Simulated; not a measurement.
# ZnCa2N2, a composed functional: a self-consistent calculation at fixed positions

Program: an electronic-structure code (development build), plane waves with its own PAW datasets. The cell is strained, with displaced atoms. It was generated, and needn't be a real material.

## Input

Lengths are in Å, energies in eV and positions fractional. Keys for the starting density, mixing and convergence are left out.

```yaml
crystal:
  lattice:
    - [-0.007402, 3.674939, 0.006682]
    - [3.664516, -0.007402, 0.007731]
    - [1.814902, 1.821967, -6.453006]
  atoms:
    - { symbol: Zn, position: [0.009244, 0.996772, 0.995271] }
    - { symbol: Ca, position: [0.327945, 0.332475, 0.323807] }
    - { symbol: Ca, position: [0.657945, 0.681057, 0.672665] }
    - { symbol: "N", position: [0.157783, 0.153209, 0.703377] }
    - { symbol: "N", position: [0.871032, 0.845242, 0.296842] }
kpoints:
  mp_grid: { grid: [3, 3, 2], shift: [0, 0, 0] }
magnetization:
  spin_polarized: false
scf:
  occupations: { method: fermi_dirac }
hamiltonian:
  pseudopotentials: { kind: paw }
  xc: { preset: r2scan0, exx: 0.087 }
basis:
  ecutwfc: 500
```

## Result

The hybrid ran on the mesh above. Its free energy and density were then corrected to a 5×5×3 mesh, by adding the change that an r2SCAN run showed between the two meshes.

- Free energy: -7741.6897 eV per cell, -1548.3379 eV per atom (its zero depends on the PAW datasets)
- Valence electrons: 42
- k-points at the start of the run: 10
- Spin: not polarised

Electrons near each atom are the smooth valence density's integral over a sphere (radii in Å: Zn 1.40, Ca 1.40, N 1.02). The spheres may overlap, only waves up to 11 Å⁻¹ are summed, and the values aren't ionic charges.

| Atom | Electrons |
|---|---|
| Zn 1 | 11.69 |
| Ca 2 | 8.47 |
| Ca 3 | 8.47 |
| N 4 | 4.77 |
| N 5 | 4.74 |

Long-wave Fourier components of the smooth valence density, as the integral over the cell of the density times exp(-iG·r), in electrons:

| h k l | d, Å | Re | Im |
|---|---|---|---|
| 0 0 1 | 6.460 | 0.26 | 0.23 |
| 1 0 0 | 3.538 | 7.64 | -1.27 |
| 1 0 1 | 3.531 | 6.95 | -1.05 |
| 0 1 0 | 3.529 | 7.88 | 0.46 |
| 0 1 1 | 3.522 | 6.76 | 0.71 |
| 0 0 2 | 3.230 | -4.78 | 0.38 |
| 1 0 -1 | 2.801 | 12.6 | 0.19 |
| 0 1 -1 | 2.797 | 12.4 | -0.68 |
| 1 0 2 | 2.791 | 12.4 | 1.29 |
| 0 1 2 | 2.785 | 12.4 | 0.41 |
| 1 -1 0 | 2.600 | 23.4 | -0.34 |
| 1 1 1 | 2.590 | 23.4 | -0.46 |
| 1 -1 1 | 2.412 | 0.74 | -0.61 |
| 1 -1 -1 | 2.412 | 2.33 | -0.96 |

This state isn't known to be the ground state.
